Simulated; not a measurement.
# Ir3O5Ag3, r2SCAN: a self-consistent calculation at fixed positions

Program: an electronic-structure code (development build), plane waves with its own PAW datasets. The cell is a crystal's, with a point defect. It was generated, and needn't be a real material.

## Input

Lengths are in Å, energies in eV and positions fractional. Keys for the starting density, mixing and convergence are left out.

```yaml
crystal:
  lattice:
    - [2.577223, 4.425247, 0.061883]
    - [2.635396, -4.458858, -0.119404]
    - [1.842335, -0.135251, -6.119522]
  atoms:
    - { symbol: Ir, position: [0.364766, 0.692007, 0.000726] }
    - { symbol: Ir, position: [0.700309, 0.347047, 0.982824] }
    - { symbol: Ir, position: [0.014625, 0.014909, 0.999617] }
    - { symbol: O, position: [0.586436, 0.590429, 0.219468] }
    - { symbol: O, position: [0.741675, 0.059404, 0.812149] }
    - { symbol: O, position: [0.953681, 0.268491, 0.150804] }
    - { symbol: O, position: [0.256871, 0.917838, 0.16018] }
    - { symbol: O, position: [0.038305, 0.695708, 0.861153] }
    - { symbol: Ag, position: [0.802405, 0.139728, 0.505189] }
    - { symbol: Ag, position: [0.159577, 0.832368, 0.516334] }
    - { symbol: Ag, position: [0.503228, 0.483621, 0.503461] }
kpoints:
  mp_grid: { grid: [4, 4, 3], shift: [0.5, 0.5, 0.0] }
magnetization:
  spin_polarized: false
scf:
  occupations: { method: fermi_dirac }
  lower_state_search: "off"
hamiltonian:
  pseudopotentials: { kind: paw }
  xc: r2scan
basis:
  ecutwfc: 500
```

## Result

- Free energy: -61485.3382 eV per cell, -5589.5762 eV per atom (its zero depends on the PAW datasets)
- Energy extrapolated to zero smearing: -61485.3126 eV per cell
- Valence electrons: 138
- k-points at the start of the run: 24
- Spin: not polarised

Electrons near each atom are the smooth valence density's integral over a sphere (radii in Å: Ir 1.40, O 0.95, Ag 1.40). The spheres may overlap, only waves up to 11 Å⁻¹ are summed, and the values aren't ionic charges.

| Atom | Electrons |
|---|---|
| Ir 1 | 16.58 |
| Ir 2 | 16.78 |
| Ir 3 | 16.65 |
| O 4 | 5.85 |
| O 5 | 5.89 |
| O 6 | 5.88 |
| O 7 | 5.86 |
| O 8 | 6.04 |
| Ag 9 | 18.37 |
| Ag 10 | 18.12 |
| Ag 11 | 18.63 |

Long-wave Fourier components of the smooth valence density, as its integral over the cell times exp(-iG·r), in electrons:

| h k l | d, Å | Re | Im |
|---|---|---|---|
| 0 0 1 | 6.095 | 6.06 | -1.01 |
| 1 -1 0 | 4.439 | -5.33 | -0.39 |
| 0 1 0 | 4.341 | 5.58 | 3.37 |
| 1 0 0 | 4.339 | 3.19 | 6.10 |
| 0 1 1 | 4.124 | -0.27 | 5.66 |
| 1 0 1 | 4.021 | 2.65 | 3.41 |
| 1 -1 -1 | 3.659 | -6.07 | 8.93 |
| 1 -1 1 | 3.521 | -3.50 | -3.38 |
| 1 0 -1 | 3.191 | 10.7 | -4.75 |
| 0 1 -1 | 3.144 | 1.48 | -2.14 |
| 0 0 2 | 3.047 | 56.5 | -4.21 |
| 0 1 2 | 2.907 | 0.91 | -3.69 |
| 1 0 2 | 2.835 | -6.93 | -0.95 |
| 1 1 1 | 2.589 | -22.5 | -13.7 |

This state isn't known to be the ground state.
